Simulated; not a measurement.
# LaCoO3, r2SCAN: a self-consistent calculation at fixed positions

Program: an electronic-structure code (development build), plane waves with its own PAW datasets. The cell matches entry 4124852 of the Crystallography Open Database, at 0.988 times its volume per atom.

## Input

Lengths are in Å, energies in eV and positions fractional. Keys for the starting density, mixing and convergence are left out.

```yaml
crystal:
  lattice:
    - [3.804892, 0.0, 0.0]
    - [0.0, 3.804892, 0.0]
    - [0.0, 0.0, 3.804892]
  atoms:
    - { symbol: La, position: [0.0, 0.0, 0.0] }
    - { symbol: Co, position: [0.5, 0.5, 0.5] }
    - { symbol: O, position: [0.5, 0.5, 0.0] }
    - { symbol: O, position: [0.0, 0.5, 0.5] }
    - { symbol: O, position: [0.5, 0.0, 0.5] }
kpoints:
  mp_grid: { grid: [5, 5, 5], shift: [0.0, 0.0, 0.0] }
magnetization:
  spin_polarized: false
scf:
  occupations: { method: cold, width: 0.0171 }
  lower_state_search: "off"
hamiltonian:
  pseudopotentials: { kind: paw }
  xc: r2scan
basis:
  ecutwfc: 500
```

## Result

- Free energy: -13106.7161 eV per cell, -2621.3432 eV per atom (its zero depends on the PAW datasets)
- Energy extrapolated to zero smearing: -13106.7161 eV per cell
- Valence electrons: 46
- k-points at the start of the run: 10
- Spin: not polarised

Electrons near each atom are the smooth valence density's integral over a sphere (radii in Å: La 1.40, Co 1.39, O 0.95). The spheres may overlap, only waves up to 11 Å⁻¹ are summed, and the values aren't ionic charges.

| Atom | Electrons |
|---|---|
| La 1 | 8.13 |
| Co 2 | 17.91 |
| O 3 | 5.76 |
| O 4 | 5.76 |
| O 5 | 5.76 |

Long-wave Fourier components of the smooth valence density, as its integral over the cell times exp(-iG·r), in electrons:

| h k l | d, Å | Re | Im |
|---|---|---|---|
| 0 0 1 | 3.805 | -13.2 | 0.00 |
| 0 1 0 | 3.805 | -13.2 | 0.00 |
| 1 0 0 | 3.805 | -13.2 | 0.00 |
| 0 1 1 | 2.691 | 10.8 | 0.00 |
| 0 1 -1 | 2.691 | 10.8 | 0.00 |
| 1 0 1 | 2.691 | 10.8 | 0.00 |
| 1 0 -1 | 2.691 | 10.8 | 0.00 |
| 1 1 0 | 2.691 | 10.8 | 0.00 |
| 1 -1 0 | 2.691 | 10.8 | 0.00 |
| 1 1 1 | 2.197 | 1.99 | 0.00 |
| 1 1 -1 | 2.197 | 1.99 | 0.00 |
| 1 -1 1 | 2.197 | 1.99 | 0.00 |
| 1 -1 -1 | 2.197 | 1.99 | 0.00 |
| 0 0 2 | 1.902 | 18.7 | 0.00 |

This state isn't known to be the ground state.
